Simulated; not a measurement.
# GaMn3N, r2SCAN: a self-consistent calculation at fixed positions

Program: an electronic-structure code (development build), plane waves with its own PAW datasets. The cell matches entry 1009074 of the Crystallography Open Database, at 1.048 times its volume per atom.

## Input

Lengths are in Å, energies in eV and positions fractional. Keys for the starting density, mixing and convergence are left out.

```yaml
crystal:
  lattice:
    - [3.95989848, 0.0, 0.0]
    - [0.0, 3.95989848, 0.0]
    - [0.0, 0.0, 3.95989848]
  atoms:
    - { symbol: Ga, position: [0.0, 0.0, 0.0], spin: 0.0 }
    - { symbol: Mn, position: [0.0, 0.5, 0.5], spin: 4.5 }
    - { symbol: Mn, position: [0.5, 0.0, 0.5], spin: 4.5 }
    - { symbol: Mn, position: [0.5, 0.5, 0.0], spin: -4.5 }
    - { symbol: "N", position: [0.5, 0.5, 0.5], spin: 0.0 }
kpoints:
  mp_grid: { grid: [5, 5, 5], shift: [0.0, 0.0, 0.0] }
magnetization:
  spin_polarized: true
scf:
  occupations: { method: fermi_dirac }
hamiltonian:
  pseudopotentials: { kind: paw }
  xc: r2scan
basis:
  ecutwfc: 500
```

## Result

- Free energy: -15889.1674 eV per cell, -3177.8335 eV per atom (its zero depends on the PAW datasets)
- Energy extrapolated to zero smearing: -15889.1180 eV per cell
- Valence electrons: 63
- k-points at the start of the run: 18
- Spin: collinear
- Total spin moment of the cell: about 3.4 μB

Electrons near each atom are the smooth valence density's integral over a sphere (radii in Å: Ga 1.40, Mn 1.40, N 1.02). The spheres may overlap, only waves up to 11 Å⁻¹ are summed, and the values aren't ionic charges. The spin moments are the program's own, from other spheres that don't overlap.

| Atom | Electrons | Spin moment, μB |
|---|---|---|
| Ga 1 | 12.16 | -0.07 |
| Mn 2 | 14.74 | 3.08 |
| Mn 3 | 14.74 | 3.08 |
| Mn 4 | 14.74 | -3.06 |
| N 5 | 5.19 | -0.02 |

Long-wave Fourier components of the smooth valence density, as its integral over the cell times exp(-iG·r), in electrons:

| h k l | d, Å | Re | Im |
|---|---|---|---|
| 0 0 1 | 3.960 | -5.50 | 0.00 |
| 0 1 0 | 3.960 | -5.52 | 0.00 |
| 1 0 0 | 3.960 | -5.52 | 0.00 |
| 0 1 1 | 2.800 | 2.01 | 0.00 |
| 0 1 -1 | 2.800 | 2.01 | 0.00 |
| 1 0 1 | 2.800 | 2.01 | 0.00 |
| 1 0 -1 | 2.800 | 2.01 | 0.00 |
| 1 1 0 | 2.800 | 1.99 | 0.00 |
| 1 -1 0 | 2.800 | 1.99 | 0.00 |
| 1 1 1 | 2.286 | 30.6 | 0.00 |
| 1 1 -1 | 2.286 | 30.6 | 0.00 |
| 1 -1 1 | 2.286 | 30.6 | 0.00 |
| 1 -1 -1 | 2.286 | 30.6 | 0.00 |
| 0 0 2 | 1.980 | 31.3 | 0.00 |

This state isn't known to be the ground state.
